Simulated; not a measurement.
# K2S8Ce2Si2, PBE: a self-consistent calculation at fixed positions

Program: an electronic-structure code (development build), plane waves with its own PAW datasets. The cell matches entry 1531333 of the Crystallography Open Database, at 1.041 times its volume per atom.

## Input

Lengths are in Å, energies in eV and positions fractional. Keys for the starting density, mixing and convergence are left out.

```yaml
crystal:
  lattice:
    - [6.578482, 0.0, 0.0]
    - [0.0, 6.649724, 0.0]
    - [-2.637311, 0.0, 8.348718]
  atoms:
    - { symbol: K, position: [0.7217, 0.25, 0.9329] }
    - { symbol: K, position: [0.2783, 0.75, 0.0671] }
    - { symbol: S, position: [0.0005, 0.9982, 0.2732] }
    - { symbol: S, position: [0.9995, 0.4982, 0.7268] }
    - { symbol: S, position: [0.9995, 0.0018, 0.7268] }
    - { symbol: S, position: [0.0005, 0.5018, 0.2732] }
    - { symbol: Ce, position: [0.76945, 0.25, 0.44972] }
    - { symbol: Ce, position: [0.23055, 0.75, 0.55028] }
    - { symbol: Si, position: [0.212, 0.25, 0.3124] }
    - { symbol: Si, position: [0.788, 0.75, 0.6876] }
    - { symbol: S, position: [0.4082, 0.25, 0.1634] }
    - { symbol: S, position: [0.5918, 0.75, 0.8366] }
    - { symbol: S, position: [0.3908, 0.25, 0.5621] }
    - { symbol: S, position: [0.6092, 0.75, 0.4379] }
kpoints:
  mp_grid: { grid: [3, 3, 2], shift: [0.5, 0.5, 0.0] }
magnetization:
  spin_polarized: false
scf:
  occupations: { method: fermi_dirac }
  lower_state_search: "off"
hamiltonian:
  pseudopotentials: { kind: paw }
  xc: pbe
basis:
  ecutwfc: 420
```

## Result

- Free energy: -24734.4958 eV per cell, -1766.7497 eV per atom (its zero depends on the PAW datasets)
- Energy extrapolated to zero smearing: -24734.1518 eV per cell
- Valence electrons: 98
- k-points at the start of the run: 8
- Spin: not polarised

Electrons near each atom are the smooth valence density's integral over a sphere (radii in Å: K 1.40, S 1.32, Ce 1.40, Si 1.40). The spheres may overlap, only waves up to 11 Å⁻¹ are summed, and the values aren't ionic charges.

| Atom | Electrons |
|---|---|
| K 1 | 7.81 |
| K 2 | 7.81 |
| S 3 | 5.44 |
| S 4 | 5.44 |
| S 5 | 5.44 |
| S 6 | 5.44 |
| Ce 7 | 9.23 |
| Ce 8 | 9.23 |
| Si 9 | 4.16 |
| Si 10 | 4.16 |
| S 11 | 5.44 |
| S 12 | 5.44 |
| S 13 | 5.40 |
| S 14 | 5.40 |

Long-wave Fourier components of the smooth valence density, as the integral over the cell of the density times exp(-iG·r), in electrons:

| h k l | d, Å | Re | Im |
|---|---|---|---|
| 0 0 1 | 8.349 | -14.9 | 0.00 |
| 1 0 0 | 6.273 | 4.86 | 0.00 |
| 1 0 -1 | 5.949 | 2.72 | 0.00 |
| 0 1 1 | 5.201 | -8.29 | 0.00 |
| 0 1 -1 | 5.201 | 8.29 | 0.00 |
| 1 1 0 | 4.563 | 13.7 | 0.00 |
| 1 -1 0 | 4.563 | -13.7 | 0.00 |
| 1 1 -1 | 4.434 | 0.63 | 0.00 |
| 1 -1 -1 | 4.434 | -0.63 | 0.00 |
| 1 0 1 | 4.417 | -10.8 | 0.00 |
| 0 0 2 | 4.174 | 3.53 | 0.00 |
| 1 0 -2 | 4.090 | 4.88 | 0.00 |
| 1 1 1 | 3.679 | 3.55 | 0.00 |
| 1 -1 1 | 3.679 | -3.55 | 0.00 |

This state isn't known to be the ground state. Spin polarisation was switched off, and a magnetic state may lie much lower.
